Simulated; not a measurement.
# CrH, r2SCAN0: a self-consistent calculation at fixed positions

Program: an electronic-structure code (development build), plane waves with its own PAW datasets. The cell is a known structure type with other elements put in, at an estimated volume. It was generated, and needn't be a real material.

## Input

Lengths are in Å, energies in eV and positions fractional. Keys for the starting density, mixing and convergence are left out.

```yaml
crystal:
  lattice:
    - [0.0, 2.046473, 2.046473]
    - [2.046473, 0.0, 2.046473]
    - [2.046473, 2.046473, 0.0]
  atoms:
    - { symbol: Cr, position: [0.0, 0.0, 0.0] }
    - { symbol: H, position: [0.5, 0.5, 0.5] }
kpoints:
  mp_grid: { grid: [5, 5, 5], shift: [0, 0, 0] }
magnetization:
  spin_polarized: false
scf:
  occupations: { method: gaussian, width: 0.2698 }
hamiltonian:
  pseudopotentials: { kind: paw }
  xc: r2scan0
basis:
  ecutwfc: 500
```

## Result

The hybrid ran on the mesh above. Its free energy and density were then corrected to a 7×7×7 mesh, by adding the change that an r2SCAN run showed between the two meshes.

- Free energy: -3394.7974 eV per cell, -1697.3987 eV per atom (its zero depends on the PAW datasets)
- Valence electrons: 15
- k-points at the start of the run: 10
- Spin: not polarised

Electrons near each atom are the smooth valence density's integral over a sphere (radii in Å: Cr 1.40, H 0.66). The spheres may overlap, only waves up to 11 Å⁻¹ are summed, and the values aren't ionic charges.

| Atom | Electrons |
|---|---|
| Cr 1 | 13.30 |
| H 2 | 0.67 |

Long-wave Fourier components of the smooth valence density, as its integral over the cell times exp(-iG·r), in electrons:

| h k l | d, Å | Re | Im |
|---|---|---|---|
| 0 0 1 | 2.363 | 7.26 | 0.00 |
| 0 1 0 | 2.363 | 7.26 | 0.00 |
| 1 0 0 | 2.363 | 7.26 | 0.00 |
| 1 1 1 | 2.363 | 7.26 | 0.00 |
| 0 1 1 | 2.046 | 7.08 | 0.00 |
| 1 0 1 | 2.046 | 7.08 | 0.00 |
| 1 1 0 | 2.046 | 7.08 | 0.00 |
| 0 1 -1 | 1.447 | 4.49 | 0.00 |
| 1 0 -1 | 1.447 | 4.49 | 0.00 |
| 1 1 2 | 1.447 | 4.49 | 0.00 |
| 1 2 1 | 1.447 | 4.49 | 0.00 |
| 1 -1 0 | 1.447 | 4.49 | 0.00 |
| 2 1 1 | 1.447 | 4.49 | 0.00 |
| 0 1 2 | 1.234 | 2.84 | 0.00 |

This state isn't known to be the ground state.
